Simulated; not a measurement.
# F6Rb2PbCr, PBE +U: a self-consistent calculation at fixed positions

Program: an electronic-structure code (development build), plane waves with its own PAW datasets. The cell is a slab in vacuum. It was generated, and needn't be a real material.

## Input

Lengths are in Å, energies in eV and positions fractional. Keys for the starting density, mixing and convergence are left out.

```yaml
crystal:
  lattice:
    - [6.13788, 0.0, 0.0]
    - [3.302585, -5.208938, 0.0]
    - [0.0, 0.0, 16.345271]
  atoms:
    - { symbol: F, position: [0.948453, 0.42307, 0.185315] }
    - { symbol: F, position: [0.254518, 0.238144, 0.05249] }
    - { symbol: F, position: [0.287952, 0.787838, 0.057798] }
    - { symbol: F, position: [0.966068, 0.039014, 0.184377] }
    - { symbol: F, position: [0.474701, 0.965477, 0.196218] }
    - { symbol: F, position: [0.83506, 0.267217, 0.030355] }
    - { symbol: Rb, position: [0.449869, 0.491326, 0.204071] }
    - { symbol: Rb, position: [0.819324, 0.813275, 0.032524] }
    - { symbol: Pb, position: [0.782663, 0.793989, 0.282544] }
    - { symbol: Cr, position: [0.09611, 0.127146, 0.108194] }
kpoints:
  mp_grid: { grid: [4, 4, 1], shift: [0.0, 0.0, 0.0] }
magnetization:
  spin_polarized: true
scf:
  occupations: { method: gaussian, width: 0.0268 }
hamiltonian:
  pseudopotentials: { kind: paw }
  xc: pbe
  hubbard:
    projectors: all-electron-ortho-atomic
    sites: [{ species: Cr, l: d, u_eff: 4.96 }]
basis:
  ecutwfc: 420
```

## Result

- Free energy: -26671.6485 eV per cell, -2667.1648 eV per atom (its zero depends on the PAW datasets)
- Energy extrapolated to zero smearing: -26671.6485 eV per cell
- Valence electrons: 88
- k-points at the start of the run: 10
- Spin: collinear
- Total spin moment of the cell: about 4.0 μB

Electrons near each atom are the smooth valence density's integral over a sphere (radii in Å: F 0.96, Rb 1.40, Pb 1.40, Cr 1.40). The spheres may overlap, only waves up to 11 Å⁻¹ are summed, and the values aren't ionic charges. The spin moments are the program's own, from other spheres that don't overlap.

| Atom | Electrons | Spin moment, μB |
|---|---|---|
| F 1 | 6.70 | 0.01 |
| F 2 | 6.80 | 0.04 |
| F 3 | 6.70 | 0.00 |
| F 4 | 6.81 | 0.05 |
| F 5 | 6.69 | 0.02 |
| F 6 | 6.71 | 0.00 |
| Rb 7 | 7.46 | 0.02 |
| Rb 8 | 7.44 | 0.00 |
| Pb 9 | 11.90 | 0.06 |
| Cr 10 | 14.95 | 2.19 |

Eigenvalues of the Hubbard occupation matrices (spin up; spin down):

- Cr 10 3d: 0.22 0.29 0.97 0.98 0.98; 0.07 0.11 0.11 0.16 0.23

Long-wave Fourier components of the smooth valence density, as its integral over the cell times exp(-iG·r), in electrons:

| h k l | d, Å | Re | Im |
|---|---|---|---|
| 0 0 1 | 16.345 | 46.8 | -57.4 |
| 0 0 2 | 8.173 | -5.79 | -40.7 |
| 0 0 3 | 5.448 | -4.16 | -8.12 |
| 1 1 0 | 5.391 | -5.41 | -14.1 |
| 0 1 0 | 5.209 | 15.3 | -2.09 |
| 1 0 0 | 5.184 | 16.1 | 3.02 |
| 1 1 1 | 5.120 | -3.64 | -8.09 |
| 1 1 -1 | 5.120 | 12.1 | -20.3 |
| 0 1 1 | 4.963 | 11.6 | -20.2 |
| 0 1 -1 | 4.963 | 7.96 | -1.59 |
| 1 0 1 | 4.941 | 16.6 | -16.0 |
| 1 0 -1 | 4.941 | 8.05 | 0.57 |
| 1 1 2 | 4.500 | -10.5 | -11.6 |
| 1 1 -2 | 4.500 | 25.3 | 1.22 |

This state isn't known to be the ground state.
